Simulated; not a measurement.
# ReF5ORb2, PBE: a self-consistent calculation at fixed positions

Program: an electronic-structure code (development build), plane waves with its own PAW datasets. The cell is a crystal's, with a point defect. It was generated, and needn't be a real material.

## Input

Lengths are in Å, energies in eV and positions fractional. Keys for the starting density, mixing and convergence are left out.

```yaml
crystal:
  lattice:
    - [2.946295, 5.150081, -0.026596]
    - [-2.788209, 5.05881, -0.004169]
    - [-0.017656, -0.013983, 4.641705]
  atoms:
    - { symbol: Re, position: [0.98603, 0.017827, 0.99005] }
    - { symbol: F, position: [0.32816, 0.837881, 0.245865] }
    - { symbol: F, position: [0.827577, 0.338623, 0.228818] }
    - { symbol: F, position: [0.82742, 0.834441, 0.228565] }
    - { symbol: O, position: [0.151193, 0.174091, 0.773047] }
    - { symbol: F, position: [0.153125, 0.687096, 0.76748] }
    - { symbol: F, position: [0.682, 0.151604, 0.800916] }
    - { symbol: Rb, position: [0.32387, 0.366134, 0.277999] }
    - { symbol: Rb, position: [0.680501, 0.670242, 0.710126] }
kpoints:
  mp_grid: { grid: [4, 4, 4], shift: [0.5, 0.5, 0.5] }
magnetization:
  spin_polarized: false
scf:
  occupations: { method: fermi_dirac }
  lower_state_search: "off"
hamiltonian:
  pseudopotentials: { kind: paw }
  xc: pbe
basis:
  ecutwfc: 420
```

## Result

- Free energy: -22015.2914 eV per cell, -2446.1435 eV per atom (its zero depends on the PAW datasets)
- Energy extrapolated to zero smearing: -22015.1382 eV per cell
- Valence electrons: 74
- k-points at the start of the run: 32
- Spin: not polarised

Electrons near each atom are the smooth valence density's integral over a sphere (radii in Å: Re 1.40, F 0.96, O 0.95, Rb 1.40). The spheres may overlap, only waves up to 11 Å⁻¹ are summed, and the values aren't ionic charges.

| Atom | Electrons |
|---|---|
| Re 1 | 14.41 |
| F 2 | 6.69 |
| F 3 | 6.74 |
| F 4 | 6.71 |
| O 5 | 5.56 |
| F 6 | 6.74 |
| F 7 | 6.83 |
| Rb 8 | 7.50 |
| Rb 9 | 7.50 |

Long-wave Fourier components of the smooth valence density, as its integral over the cell times exp(-iG·r), in electrons:

| h k l | d, Å | Re | Im |
|---|---|---|---|
| 1 1 0 | 5.103 | 12.5 | 0.87 |
| 1 0 0 | 5.066 | 13.0 | 2.83 |
| 0 1 0 | 4.932 | 10.9 | 1.07 |
| 0 0 1 | 4.641 | 13.7 | -0.76 |
| 1 1 -1 | 3.443 | 13.2 | 0.87 |
| 1 0 -1 | 3.439 | 10.5 | 0.33 |
| 1 1 1 | 3.424 | 8.81 | 1.72 |
| 1 0 1 | 3.406 | 10.6 | 4.19 |
| 0 1 1 | 3.386 | 12.0 | -1.09 |
| 0 1 -1 | 3.374 | 10.3 | -4.49 |
| 2 1 0 | 2.966 | 6.31 | -0.96 |
| 1 2 0 | 2.886 | 5.61 | -1.70 |
| 1 -1 0 | 2.866 | 3.73 | 2.35 |
| 2 2 0 | 2.551 | -10.6 | -0.60 |

This state isn't known to be the ground state.
